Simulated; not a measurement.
# I6Cs2Pt, PBE: a self-consistent calculation at fixed positions

Program: an electronic-structure code (development build), plane waves with its own PAW datasets. The cell is strained, with displaced atoms. It was generated, and needn't be a real material.

## Input

Lengths are in Å, energies in eV and positions fractional. Keys for the starting density, mixing and convergence are left out.

```yaml
crystal:
  lattice:
    - [-0.099176, 5.862325, 6.031997]
    - [5.563, 0.181004, 5.751816]
    - [5.61923, 5.638375, 0.124774]
  atoms:
    - { symbol: I, position: [0.747325, 0.228088, 0.246794] }
    - { symbol: I, position: [0.223477, 0.733506, 0.246689] }
    - { symbol: I, position: [0.255222, 0.755919, 0.755539] }
    - { symbol: I, position: [0.798725, 0.214286, 0.749905] }
    - { symbol: I, position: [0.236472, 0.26268, 0.724971] }
    - { symbol: I, position: [0.766272, 0.772599, 0.234616] }
    - { symbol: Cs, position: [0.208114, 0.26655, 0.251218] }
    - { symbol: Cs, position: [0.741851, 0.737824, 0.760736] }
    - { symbol: Pt, position: [0.016463, 0.966561, 0.001954] }
kpoints:
  mp_grid: { grid: [3, 3, 3], shift: [0.5, 0.0, 0.0] }
magnetization:
  spin_polarized: false
scf:
  occupations: { method: fermi_dirac }
  lower_state_search: "off"
hamiltonian:
  pseudopotentials: { kind: paw }
  xc: pbe
basis:
  ecutwfc: 420
```

## Result

- Free energy: -68948.7452 eV per cell, -7660.9717 eV per atom (its zero depends on the PAW datasets)
- Energy extrapolated to zero smearing: -68948.7267 eV per cell
- Valence electrons: 138
- k-points at the start of the run: 14
- Spin: not polarised

Electrons near each atom are the smooth valence density's integral over a sphere (radii in Å: I 1.40, Cs 1.40, Pt 1.40). The spheres may overlap, only waves up to 11 Å⁻¹ are summed, and the values aren't ionic charges.

| Atom | Electrons |
|---|---|
| I 1 | 15.06 |
| I 2 | 15.14 |
| I 3 | 15.11 |
| I 4 | 15.11 |
| I 5 | 15.04 |
| I 6 | 15.10 |
| Cs 7 | 6.69 |
| Cs 8 | 6.69 |
| Pt 9 | 16.99 |

Long-wave Fourier components of the smooth valence density, as the integral over the cell of the density times exp(-iG·r), in electrons:

| h k l | d, Å | Re | Im |
|---|---|---|---|
| 1 0 0 | 6.818 | 26.7 | -1.95 |
| 1 1 1 | 6.664 | 29.8 | 2.16 |
| 0 0 1 | 6.476 | 16.6 | -0.29 |
| 0 1 0 | 6.394 | 19.6 | 3.54 |
| 1 1 0 | 5.817 | 31.3 | 7.18 |
| 1 0 1 | 5.649 | 32.0 | 1.30 |
| 0 1 1 | 5.639 | 30.8 | 7.91 |
| 2 1 1 | 4.203 | 0.02 | 2.30 |
| 1 0 -1 | 4.104 | -3.06 | 2.09 |
| 1 -1 0 | 4.003 | -1.76 | 6.92 |
| 1 2 1 | 3.996 | -2.89 | 11.8 |
| 1 1 2 | 3.979 | -2.22 | 1.48 |
| 0 1 -1 | 3.917 | -2.05 | 6.57 |
| 2 1 0 | 3.588 | 12.6 | 0.48 |

This state isn't known to be the ground state.
